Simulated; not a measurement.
# Cr2O8V2, PBEsol: a self-consistent calculation at fixed positions

Program: an electronic-structure code (development build), plane waves with its own PAW datasets. The cell is strained, with displaced atoms. It was generated, and needn't be a real material.

## Input

Lengths are in Å, energies in eV and positions fractional. Keys for the starting density, mixing and convergence are left out.

```yaml
crystal:
  lattice:
    - [2.78973083, 4.0565389, -0.01778676]
    - [2.77363509, -4.04562015, -0.00169034]
    - [0.0209078, 0.01172129, -5.90105779]
  atoms:
    - { symbol: Cr, position: [0.99110547, 0.99461973, 0.9888861], spin: 3.0 }
    - { symbol: Cr, position: [0.99343423, 0.01025844, 0.49139836], spin: 3.0 }
    - { symbol: O, position: [0.21961168, 0.7473875, 0.969306], spin: 0.0 }
    - { symbol: O, position: [0.75610776, 0.22963291, 0.45977907], spin: 0.0 }
    - { symbol: O, position: [0.75134738, 0.22192556, 0.01890588], spin: 0.0 }
    - { symbol: O, position: [0.24871938, 0.7711908, 0.50570644], spin: 0.0 }
    - { symbol: O, position: [0.72964471, 0.77450989, 0.75048388], spin: 0.0 }
    - { symbol: O, position: [0.29295898, 0.21101789, 0.24397267], spin: 0.0 }
    - { symbol: O, position: [0.79357484, 0.72626582, 0.24273505], spin: 0.0 }
    - { symbol: O, position: [0.21875641, 0.27493785, 0.74799119], spin: 0.0 }
    - { symbol: V, position: [0.37017381, 0.66476613, 0.7430286], spin: 2.0 }
    - { symbol: V, position: [0.65192047, 0.35376433, 0.26593998], spin: 2.0 }
kpoints:
  mp_grid: { grid: [4, 4, 3], shift: [0.0, 0.0, 0.0] }
magnetization:
  spin_polarized: true
scf:
  occupations: { method: tetrahedron }
hamiltonian:
  pseudopotentials: { kind: paw }
  xc: pbesol
total_charge: 1
basis:
  ecutwfc: 420
```

## Result

- Free energy: -16967.8909 eV per cell, -1413.9909 eV per atom (its zero depends on the PAW datasets)
- Valence electrons: 101
- k-points at the start of the run: 26
- Spin: collinear
- Total spin moment of the cell: about 5.0 μB

Electrons near each atom are the smooth valence density's integral over a sphere (radii in Å: Cr 1.40, O 0.95, V 1.40). The spheres may overlap, only waves up to 11 Å⁻¹ are summed, and the values aren't ionic charges. The spin moments are the program's own, from other spheres that don't overlap.

| Atom | Electrons | Spin moment, μB |
|---|---|---|
| Cr 1 | 13.96 | 1.90 |
| Cr 2 | 13.83 | 2.08 |
| O 3 | 5.71 | -0.03 |
| O 4 | 6.03 | -0.01 |
| O 5 | 5.65 | -0.06 |
| O 6 | 5.67 | -0.02 |
| O 7 | 5.79 | -0.02 |
| O 8 | 5.75 | -0.04 |
| O 9 | 5.74 | -0.04 |
| O 10 | 5.67 | -0.04 |
| V 11 | 15.08 | 0.09 |
| V 12 | 15.97 | 0.08 |

Long-wave Fourier components of the smooth valence density, as its integral over the cell times exp(-iG·r), in electrons:

| h k l | d, Å | Re | Im |
|---|---|---|---|
| 0 0 1 | 5.901 | -1.12 | -0.56 |
| 1 0 0 | 4.595 | 11.3 | 2.08 |
| 0 1 0 | 4.578 | 13.8 | 0.51 |
| 1 -1 0 | 4.051 | 14.3 | 0.17 |
| 1 0 1 | 3.639 | 18.4 | -0.19 |
| 0 1 1 | 3.623 | -17.7 | 1.61 |
| 1 0 -1 | 3.611 | -15.4 | 0.50 |
| 0 1 -1 | 3.611 | 18.2 | 1.04 |
| 1 -1 1 | 3.346 | -22.6 | 0.98 |
| 1 -1 -1 | 3.334 | 24.0 | -2.10 |
| 0 0 2 | 2.950 | 0.91 | 4.76 |
| 1 1 0 | 2.782 | 32.5 | 0.64 |
| 1 1 1 | 2.523 | 0.50 | 2.01 |
| 1 1 -1 | 2.509 | -3.34 | 3.21 |

This state isn't known to be the ground state.
